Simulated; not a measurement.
# CsZn4As3, r2SCAN: a self-consistent calculation at fixed positions

Program: an electronic-structure code (development build), plane waves with its own PAW datasets. The cell is a known structure type with other elements put in, at an estimated volume, with no exact symmetry. It was generated, and needn't be a real material.

## Input

Lengths are in Å, energies in eV and positions fractional. Keys for the starting density, mixing and convergence are left out.

```yaml
crystal:
  lattice:
    - [2.14193757, 3.71012284, -0.02405578]
    - [-2.15304016, 3.71653305, -0.00872895]
    - [-0.03656379, -2.52527789, 11.2880786]
  atoms:
    - { symbol: Cs, position: [0.471668, 0.474381, 0.505771] }
    - { symbol: Zn, position: [0.092847, 0.068652, 0.272124] }
    - { symbol: Zn, position: [0.913984, 0.926082, 0.715851] }
    - { symbol: Zn, position: [0.265124, 0.331633, 0.89515] }
    - { symbol: Zn, position: [0.706883, 0.691191, 0.100668] }
    - { symbol: As, position: [0.239094, 0.236044, 0.680917] }
    - { symbol: As, position: [0.758851, 0.77901, 0.336941] }
    - { symbol: As, position: [0.992104, 0.98115, 0.980198] }
kpoints:
  mp_grid: { grid: [5, 5, 2], shift: [0.0, 0.5, 0.5] }
magnetization:
  spin_polarized: false
scf:
  occupations: { method: methfessel_paxton, width: 0.1004 }
  lower_state_search: "off"
hamiltonian:
  pseudopotentials: { kind: paw }
  xc: r2scan
basis:
  ecutwfc: 500
```

## Result

- Free energy: -33583.1808 eV per cell, -4197.8976 eV per atom (its zero depends on the PAW datasets)
- Energy extrapolated to zero smearing: -33583.1808 eV per cell
- Valence electrons: 102
- k-points at the start of the run: 25
- Spin: not polarised

Electrons near each atom are the smooth valence density's integral over a sphere (radii in Å: Cs 1.40, Zn 1.40, As 1.40). The spheres may overlap, only waves up to 11 Å⁻¹ are summed, and the values aren't ionic charges.

| Atom | Electrons |
|---|---|
| Cs 1 | 6.82 |
| Zn 2 | 11.14 |
| Zn 3 | 11.26 |
| Zn 4 | 11.18 |
| Zn 5 | 10.93 |
| As 6 | 14.33 |
| As 7 | 14.18 |
| As 8 | 14.04 |

Long-wave Fourier components of the smooth valence density, as its integral over the cell times exp(-iG·r), in electrons:

| h k l | d, Å | Re | Im |
|---|---|---|---|
| 0 0 1 | 11.277 | 7.00 | 2.95 |
| 0 0 2 | 5.638 | -9.56 | 3.12 |
| 0 0 3 | 3.759 | 31.8 | 1.66 |
| 0 1 0 | 3.701 | 19.0 | 1.33 |
| 1 1 -1 | 3.695 | 22.3 | -1.51 |
| 1 0 0 | 3.687 | 20.9 | -0.86 |
| 1 0 -1 | 3.635 | -11.9 | -2.69 |
| 0 1 -1 | 3.634 | -17.2 | 1.85 |
| 1 1 0 | 3.620 | -12.3 | 3.87 |
| 1 1 -2 | 3.411 | 21.7 | 2.80 |
| 0 1 1 | 3.409 | 25.2 | 0.50 |
| 1 0 1 | 3.387 | 28.8 | 2.10 |
| 1 0 -2 | 3.270 | -10.7 | -0.37 |
| 0 1 -2 | 3.259 | -11.6 | 1.62 |

This state isn't known to be the ground state.
